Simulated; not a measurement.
# Si2Co4Sn, r2SCAN with spin-orbit coupling: a self-consistent calculation at fixed positions

Program: an electronic-structure code (development build), plane waves with its own PAW datasets. The cell is a crystal's, with a point defect. It was generated, and needn't be a real material.

## Input

Lengths are in Å, energies in eV and positions fractional. Keys for the starting density, mixing and convergence are left out.

```yaml
crystal:
  lattice:
    - [3.779787, -0.038682, -0.092622]
    - [1.974745, -8.319929, -0.10602]
    - [0.093222, -0.027396, -3.903501]
  atoms:
    - { symbol: Si, position: [0.344839, 0.366561, 0.778833] }
    - { symbol: Si, position: [0.714464, 0.654935, 0.194588] }
    - { symbol: Co, position: [0.764978, 0.498043, 0.78213], spin: 3, spin_axis: [0.02387, -0.00702, -0.99969] }
    - { symbol: Co, position: [0.251358, 0.519404, 0.318266], spin: 3, spin_axis: [0.02387, -0.00702, -0.99969] }
    - { symbol: Sn, position: [0.107854, 0.806901, 0.704484] }
    - { symbol: Co, position: [0.484915, 0.063292, 0.768449], spin: 3, spin_axis: [0.02387, -0.00702, -0.99969] }
    - { symbol: Co, position: [0.52035, 0.892952, 0.271023], spin: 3, spin_axis: [0.02387, -0.00702, -0.99969] }
kpoints:
  mp_grid: { grid: [5, 2, 5], shift: [0.0, 0.5, 0.0] }
magnetization:
  noncollinear: true
  spin_orbit: true
scf:
  occupations: { method: fermi_dirac }
hamiltonian:
  pseudopotentials: { kind: paw_fr }
  xc: r2scan
basis:
  ecutwfc: 500
```

## Result

- Free energy: -27822.7663 eV per cell, -3974.6809 eV per atom (its zero depends on the PAW datasets)
- Energy extrapolated to zero smearing: -27822.6987 eV per cell
- Valence electrons: 90
- k-points at the start of the run: 50
- Spin: spinor wavefunctions
- Total spin moment of the cell: about (0.1, 0.0, -2.5) μB

Electrons near each atom are the smooth valence density's integral over a sphere (radii in Å: Si 1.40, Co 1.39, Sn 1.40). The spheres may overlap, only waves up to 11 Å⁻¹ are summed, and the values aren't ionic charges. The spin moments are the program's own, under a smooth weight round each atom that overlaps its neighbours', so an atom can show some of a neighbour's spin and they needn't add up to the total.

| Atom | Electrons | Spin moment (x, y, z), μB |
|---|---|---|
| Si 1 | 3.76 | 0.00, 0.00, -0.01 |
| Si 2 | 4.39 | 0.00, 0.00, 0.00 |
| Co 3 | 17.21 | 0.00, 0.00, 0.08 |
| Co 4 | 17.11 | -0.01, 0.00, 0.27 |
| Sn 5 | 12.26 | 0.00, 0.00, 0.03 |
| Co 6 | 16.22 | 0.05, -0.01, -1.95 |
| Co 7 | 16.99 | 0.02, -0.01, -0.96 |

Long-wave Fourier components of the smooth valence density, as its integral over the cell times exp(-iG·r), in electrons:

| h k l | d, Å | Re | Im |
|---|---|---|---|
| 0 1 0 | 8.299 | -4.46 | 17.9 |
| 0 2 0 | 4.149 | 32.9 | 7.60 |
| 0 0 1 | 3.900 | -5.11 | 10.3 |
| 1 1 0 | 3.698 | -17.7 | 2.00 |
| 1 0 0 | 3.666 | -20.0 | -5.17 |
| 0 1 1 | 3.548 | 10.9 | -0.98 |
| 0 1 -1 | 3.511 | -7.83 | -8.30 |
| 1 2 0 | 3.148 | -15.8 | 3.99 |
| 1 -1 0 | 3.090 | -23.3 | -4.87 |
| 0 2 1 | 2.861 | 10.6 | -1.14 |
| 0 2 -1 | 2.823 | -11.2 | -4.63 |
| 0 3 0 | 2.766 | -29.5 | -0.20 |
| 1 1 1 | 2.753 | 4.99 | -4.37 |
| 1 0 1 | 2.731 | -15.4 | 15.1 |

This state isn't known to be the ground state.
